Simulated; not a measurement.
# Na2Ba2H8, PBE: a self-consistent calculation at fixed positions

Program: an electronic-structure code (development build), plane waves with its own PAW datasets. The cell is a known structure type with other elements put in, then strained and with its atoms displaced. It was generated, and needn't be a real material.

## Input

Lengths are in Å, energies in eV and positions fractional. Keys for the starting density, mixing and convergence are left out.

```yaml
crystal:
  lattice:
    - [0.022054, 5.417432, 0.005984]
    - [5.390288, 0.022054, 0.017236]
    - [2.687329, 2.713201, -5.851536]
  atoms:
    - { symbol: Na, position: [0.376338, 0.118981, 0.756055] }
    - { symbol: Na, position: [0.626839, 0.873478, 0.246477] }
    - { symbol: Ba, position: [0.878802, 0.619236, 0.751092] }
    - { symbol: Ba, position: [0.121146, 0.36999, 0.247246] }
    - { symbol: H, position: [0.64546, 0.300131, 0.917166] }
    - { symbol: H, position: [0.805315, 0.440935, 0.418777] }
    - { symbol: H, position: [0.94766, 0.772931, 0.922846] }
    - { symbol: H, position: [0.280248, 0.137722, 0.415991] }
    - { symbol: H, position: [0.354328, 0.70529, 0.080978] }
    - { symbol: H, position: [0.197321, 0.558859, 0.575298] }
    - { symbol: H, position: [0.056952, 0.218037, 0.083822] }
    - { symbol: H, position: [0.710285, 0.860786, 0.579353] }
kpoints:
  mp_grid: { grid: [4, 4, 3], shift: [0.5, 0.5, 0.0] }
magnetization:
  spin_polarized: false
scf:
  occupations: { method: fermi_dirac }
  lower_state_search: "off"
hamiltonian:
  pseudopotentials: { kind: paw }
  xc: pbe
basis:
  ecutwfc: 420
```

## Result

- Free energy: -14988.0907 eV per cell, -1249.0076 eV per atom (its zero depends on the PAW datasets)
- Energy extrapolated to zero smearing: -14987.9808 eV per cell
- Valence electrons: 46
- k-points at the start of the run: 24
- Spin: not polarised

Electrons near each atom are the smooth valence density's integral over a sphere (radii in Å: Na 1.40, Ba 1.40, H 0.66). The spheres may overlap, only waves up to 11 Å⁻¹ are summed, and the values aren't ionic charges.

| Atom | Electrons |
|---|---|
| Na 1 | 8.23 |
| Na 2 | 8.23 |
| Ba 3 | 7.85 |
| Ba 4 | 7.88 |
| H 5 | 0.71 |
| H 6 | 0.70 |
| H 7 | 0.69 |
| H 8 | 0.69 |
| H 9 | 0.68 |
| H 10 | 0.70 |
| H 11 | 0.72 |
| H 12 | 0.68 |

Long-wave Fourier components of the smooth valence density, as its integral over the cell times exp(-iG·r), in electrons:

| h k l | d, Å | Re | Im |
|---|---|---|---|
| 0 0 1 | 5.863 | 0.64 | -0.09 |
| 1 0 0 | 4.922 | -0.92 | 0.07 |
| 1 0 1 | 4.914 | 1.23 | -0.33 |
| 0 1 0 | 4.909 | 1.36 | 0.01 |
| 0 1 1 | 4.886 | 1.35 | -0.19 |
| 1 1 1 | 3.837 | -0.41 | 0.02 |
| 1 -1 0 | 3.805 | -0.69 | -0.01 |
| 1 1 0 | 3.219 | -21.8 | -0.53 |
| 1 1 2 | 3.201 | 21.6 | 0.40 |
| 1 -1 1 | 3.196 | 21.5 | -0.94 |
| 1 -1 -1 | 3.188 | -21.6 | 0.58 |
| 0 1 -1 | 3.174 | -2.60 | -0.10 |
| 1 0 -1 | 3.173 | -3.19 | 0.05 |
| 1 0 2 | 3.167 | 3.34 | -0.32 |

This state isn't known to be the ground state.
